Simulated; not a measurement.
# Fe3O8ClPb4F, a composed functional +U: a self-consistent calculation at fixed positions

Program: an electronic-structure code (development build), plane waves with its own PAW datasets. The cell is a crystal's, with a point defect. It was generated, and needn't be a real material.

## Input

Lengths are in Å, energies in eV and positions fractional. Keys for the starting density, mixing and convergence are left out.

```yaml
crystal:
  lattice:
    - [3.935565, -0.104745, 0.041901]
    - [-0.104745, 3.910658, 0.032593]
    - [0.163839, 0.127443, 15.308182]
  atoms:
    - { symbol: Fe, position: [0.005777, 0.995636, 0.498432], spin: 4.0 }
    - { symbol: O, position: [0.993359, 0.500076, 0.497985] }
    - { symbol: O, position: [0.49264, 0.007031, 0.501227] }
    - { symbol: Cl, position: [0.014568, 0.99501, 0.003855] }
    - { symbol: Pb, position: [0.490473, 0.507435, 0.123077] }
    - { symbol: Pb, position: [0.502581, 0.499247, 0.881796] }
    - { symbol: Pb, position: [0.507351, 0.504101, 0.383385] }
    - { symbol: Pb, position: [0.502347, 0.497758, 0.613811] }
    - { symbol: Fe, position: [0.005026, 0.982953, 0.24608], spin: 4.0 }
    - { symbol: Fe, position: [0.002434, 0.009086, 0.753586], spin: -4.0 }
    - { symbol: O, position: [0.977197, 0.013333, 0.367139] }
    - { symbol: O, position: [0.994508, 0.008353, 0.629571] }
    - { symbol: O, position: [0.997261, 0.497659, 0.210559] }
    - { symbol: O, position: [0.51254, 0.019897, 0.213089] }
    - { symbol: O, position: [0.997263, 0.494433, 0.789255] }
    - { symbol: O, position: [0.512685, 0.988293, 0.783807] }
    - { symbol: F, position: [0.554345, 0.973642, 0.958286] }
kpoints:
  mp_grid: { grid: [5, 5, 2], shift: [0.0, 0.0, 0.5] }
magnetization:
  spin_polarized: true
scf:
  occupations: { method: fermi_dirac, width: 0.0107 }
hamiltonian:
  pseudopotentials: { kind: paw }
  xc:
    exchange: { pbe: { weight: 1.0, kappa: 0.565, mu: 0.1047 } }
    correlation: pbe
  hubbard:
    projectors: all-electron-ortho-atomic
    sites: [{ species: Fe, l: d, u_eff: 3.31 }]
total_charge: -1
basis:
  ecutwfc: 420
```

## Result

- Free energy: -66400.0799 eV per cell, -3905.8871 eV per atom (its zero depends on the PAW datasets)
- Energy extrapolated to zero smearing: -66400.0795 eV per cell
- Valence electrons: 167
- k-points at the start of the run: 25
- Spin: collinear
- Total spin moment of the cell: about 4.7 μB

Electrons near each atom are the smooth valence density's integral over a sphere (radii in Å: Fe 1.40, O 0.95, Cl 1.28, Pb 1.40, F 0.96). The spheres may overlap, only waves up to 11 Å⁻¹ are summed, and the values aren't ionic charges. The spin moments are the program's own, from other spheres that don't overlap.

| Atom | Electrons | Spin moment, μB |
|---|---|---|
| Fe 1 | 16.29 | 3.52 |
| O 2 | 5.67 | 0.13 |
| O 3 | 5.66 | 0.12 |
| Cl 4 | 6.27 | 0.21 |
| Pb 5 | 11.97 | 0.01 |
| Pb 6 | 12.03 | -0.01 |
| Pb 7 | 11.82 | 0.00 |
| Pb 8 | 11.82 | 0.00 |
| Fe 9 | 15.92 | 3.52 |
| Fe 10 | 15.82 | -3.66 |
| O 11 | 5.67 | 0.22 |
| O 12 | 5.64 | -0.10 |
| O 13 | 5.65 | 0.18 |
| O 14 | 5.64 | 0.18 |
| O 15 | 5.63 | -0.21 |
| O 16 | 5.64 | -0.23 |
| F 17 | 6.76 | 0.18 |

Long-wave Fourier components of the smooth valence density, as its integral over the cell times exp(-iG·r), in electrons:

| h k l | d, Å | Re | Im |
|---|---|---|---|
| 0 0 1 | 15.304 | -16.5 | 0.91 |
| 0 0 2 | 7.652 | -8.31 | 3.14 |
| 0 0 3 | 5.101 | -24.0 | 4.67 |
| 1 0 0 | 3.931 | 9.84 | 2.52 |
| 0 1 0 | 3.906 | 21.4 | 1.17 |
| 1 0 1 | 3.827 | -19.8 | -0.79 |
| 0 0 4 | 3.826 | 21.3 | 5.72 |
| 0 1 1 | 3.801 | -7.11 | 3.20 |
| 1 0 -1 | 3.787 | -18.5 | 2.51 |
| 0 1 -1 | 3.769 | -9.89 | -0.19 |
| 1 0 2 | 3.528 | -18.6 | -2.03 |
| 0 1 2 | 3.504 | -7.26 | 3.42 |
| 1 0 -2 | 3.465 | -13.7 | 2.97 |
| 0 1 -2 | 3.455 | -6.33 | -1.47 |

A later search on this cell and these settings reached a state 9.1 meV per atom lower, so the state above isn't the ground state.
